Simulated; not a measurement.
# KAuO2, r2SCAN: a self-consistent calculation at fixed positions

Program: an electronic-structure code (development build), plane waves with its own PAW datasets. The cell is a known structure type with other elements put in, at an estimated volume. It was generated, and needn't be a real material.

## Input

Lengths are in Å, energies in eV and positions fractional. Keys for the starting density, mixing and convergence are left out.

```yaml
crystal:
  lattice:
    - [3.541223, 0.0, 0.0]
    - [-1.770611, 3.066795, 0.0]
    - [-1.770611, 1.022265, 5.969037]
  atoms:
    - { symbol: K, position: [0.0, 0.0, 0.0] }
    - { symbol: Au, position: [0.5, 0.5, 0.5] }
    - { symbol: O, position: [0.24, 0.76, 0.72] }
    - { symbol: O, position: [0.76, 0.24, 0.28] }
kpoints:
  mp_grid: { grid: [6, 6, 3], shift: [0.0, 0.0, 0.0] }
magnetization:
  spin_polarized: false
scf:
  occupations: { method: fermi_dirac }
  lower_state_search: "off"
hamiltonian:
  pseudopotentials: { kind: paw }
  xc: r2scan
basis:
  ecutwfc: 500
```

## Result

- Free energy: -15839.0106 eV per cell, -3959.7527 eV per atom (its zero depends on the PAW datasets)
- Energy extrapolated to zero smearing: -15838.9055 eV per cell
- Valence electrons: 40
- k-points at the start of the run: 34
- Spin: not polarised

Electrons near each atom are the smooth valence density's integral over a sphere (radii in Å: K 1.40, Au 1.40, O 0.95). The spheres may overlap, only waves up to 11 Å⁻¹ are summed, and the values aren't ionic charges.

| Atom | Electrons |
|---|---|
| K 1 | 7.92 |
| Au 2 | 17.43 |
| O 3 | 5.44 |
| O 4 | 5.44 |

Long-wave Fourier components of the smooth valence density, as the integral over the cell of the density times exp(-iG·r), in electrons:

| h k l | d, Å | Re | Im |
|---|---|---|---|
| 0 0 1 | 5.969 | -11.2 | 0.00 |
| 0 1 0 | 3.023 | -6.06 | 0.00 |
| 1 0 0 | 3.023 | -6.06 | 0.00 |
| 1 -1 -1 | 3.023 | -6.05 | 0.00 |
| 0 0 2 | 2.985 | 8.36 | 0.00 |
| 0 1 1 | 2.901 | 7.59 | 0.00 |
| 1 -1 0 | 2.901 | 7.59 | 0.00 |
| 1 0 -1 | 2.901 | 7.59 | 0.00 |
| 0 1 -1 | 2.530 | 21.6 | 0.00 |
| 1 0 1 | 2.530 | 21.6 | 0.00 |
| 1 -1 -2 | 2.530 | 21.6 | 0.00 |
| 1 0 -2 | 2.329 | -2.97 | 0.00 |
| 1 -1 1 | 2.329 | -2.97 | 0.00 |
| 0 1 2 | 2.329 | -2.97 | 0.00 |

This state isn't known to be the ground state.
